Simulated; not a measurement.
# Ru3B2Ce, r2SCAN: a self-consistent calculation at fixed positions

Program: an electronic-structure code (development build), plane waves with its own PAW datasets. The cell is strained, with displaced atoms. It was generated, and needn't be a real material.

## Input

Lengths are in Å, energies in eV and positions fractional. Keys for the starting density, mixing and convergence are left out.

```yaml
crystal:
  lattice:
    - [5.45906593, -0.0010858, 0.01512641]
    - [-2.73047329, 4.73887752, 0.00160798]
    - [0.00818583, 0.00573089, 2.99008471]
  atoms:
    - { symbol: Ru, position: [0.4871572, 0.9914599, 0.49211595] }
    - { symbol: Ru, position: [0.50805378, 0.49729169, 0.49006186] }
    - { symbol: Ru, position: [0.99749835, 0.50792368, 0.50286401] }
    - { symbol: B, position: [0.36526244, 0.70214076, 0.01374305] }
    - { symbol: B, position: [0.68756349, 0.34179308, 0.98894765] }
    - { symbol: Ce, position: [0.00983961, 0.01082961, 0.98808424] }
kpoints:
  mp_grid: { grid: [4, 4, 6], shift: [0.5, 0.0, 0.0] }
magnetization:
  spin_polarized: false
scf:
  occupations: { method: fermi_dirac }
  lower_state_search: standard
hamiltonian:
  pseudopotentials: { kind: paw }
  xc: r2scan
basis:
  ecutwfc: 500
```

## Result

- Free energy: -24577.8946 eV per cell, -4096.3158 eV per atom (its zero depends on the PAW datasets)
- Energy extrapolated to zero smearing: -24577.8222 eV per cell
- Valence electrons: 66
- k-points at the start of the run: 48
- Spin: not polarised

Electrons near each atom are the smooth valence density's integral over a sphere (radii in Å: Ru 1.40, B 1.15, Ce 1.40). The spheres may overlap, only waves up to 11 Å⁻¹ are summed, and the values aren't ionic charges.

| Atom | Electrons |
|---|---|
| Ru 1 | 15.76 |
| Ru 2 | 15.58 |
| Ru 3 | 15.63 |
| B 4 | 3.30 |
| B 5 | 3.28 |
| Ce 6 | 9.50 |

Long-wave Fourier components of the smooth valence density, as its integral over the cell times exp(-iG·r), in electrons:

| h k l | d, Å | Re | Im |
|---|---|---|---|
| 0 1 0 | 4.738 | -6.89 | 0.84 |
| 1 -1 0 | 4.731 | -7.40 | -1.96 |
| 1 0 0 | 4.729 | -7.27 | -0.29 |
| 0 0 1 | 2.990 | -21.6 | -0.60 |
| 1 -2 0 | 2.735 | -2.93 | 2.58 |
| 1 1 0 | 2.734 | -2.94 | -2.45 |
| 2 -1 0 | 2.729 | -2.90 | 0.57 |
| 1 0 1 | 2.535 | 10.0 | 1.45 |
| 0 1 1 | 2.533 | 10.6 | -0.62 |
| 1 -1 1 | 2.531 | 10.3 | 1.35 |
| 1 -1 -1 | 2.524 | 10.0 | 1.35 |
| 0 1 -1 | 2.524 | 10.2 | -0.97 |
| 1 0 -1 | 2.520 | 10.2 | -1.23 |
| 0 2 0 | 2.369 | 23.7 | 0.35 |

This state isn't known to be the ground state.
